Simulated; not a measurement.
# O2Er2Se, PBEsol: a self-consistent calculation at fixed positions

Program: an electronic-structure code (development build), plane waves with its own PAW datasets. The cell is disordered. It was generated, and needn't be a real material.

## Input

Lengths are in Å, energies in eV and positions fractional. Keys for the starting density, mixing and convergence are left out.

```yaml
crystal:
  lattice:
    - [4.951549, 0.86012, 0.446487]
    - [0.839144, 4.318205, 0.311408]
    - [-0.45044, 0.365788, 4.23263]
  atoms:
    - { symbol: O, position: [0.22019, 0.700434, 0.589403] }
    - { symbol: O, position: [0.424379, 0.460575, 0.919542] }
    - { symbol: Er, position: [0.623116, 0.759523, 0.249041] }
    - { symbol: Er, position: [0.934127, 0.186304, 0.828812] }
    - { symbol: Se, position: [0.204873, 0.369993, 0.303165] }
kpoints:
  mp_grid: { grid: [4, 5, 4], shift: [0.0, 0.5, 0.0] }
magnetization:
  spin_polarized: false
scf:
  occupations: { method: fermi_dirac }
  lower_state_search: "off"
hamiltonian:
  pseudopotentials: { kind: paw }
  xc: pbesol
basis:
  ecutwfc: 420
```

## Result

- Free energy: -30489.5040 eV per cell, -6097.9008 eV per atom (its zero depends on the PAW datasets)
- Energy extrapolated to zero smearing: -30488.9992 eV per cell
- Valence electrons: 72
- k-points at the start of the run: 42
- Spin: not polarised

Electrons near each atom are the smooth valence density's integral over a sphere (radii in Å: O 0.95, Er 1.40, Se 1.40). The spheres may overlap, only waves up to 11 Å⁻¹ are summed, and the values aren't ionic charges.

| Atom | Electrons |
|---|---|
| O 1 | 5.51 |
| O 2 | 5.53 |
| Er 3 | 20.10 |
| Er 4 | 20.11 |
| Se 5 | 15.35 |

Long-wave Fourier components of the smooth valence density, as its integral over the cell times exp(-iG·r), in electrons:

| h k l | d, Å | Re | Im |
|---|---|---|---|
| 1 0 0 | 4.701 | 3.73 | -0.64 |
| 0 0 1 | 4.228 | 4.24 | -9.15 |
| 0 1 0 | 4.072 | -7.49 | -4.48 |
| 1 1 0 | 3.846 | -3.26 | -11.5 |
| 1 0 -1 | 3.230 | 2.81 | -10.0 |
| 0 1 1 | 3.169 | 20.3 | 0.19 |
| 1 0 1 | 3.063 | -0.39 | 26.4 |
| 1 1 1 | 2.985 | 8.79 | 27.3 |
| 0 1 -1 | 2.742 | -13.9 | -15.6 |
| 1 1 -1 | 2.723 | 6.34 | -36.1 |
| 1 -1 0 | 2.639 | 13.5 | 33.1 |
| 2 1 0 | 2.459 | 27.1 | -1.81 |
| 1 -1 -1 | 2.374 | -0.69 | 16.4 |
| 2 0 0 | 2.350 | -0.14 | -6.43 |

This state isn't known to be the ground state.
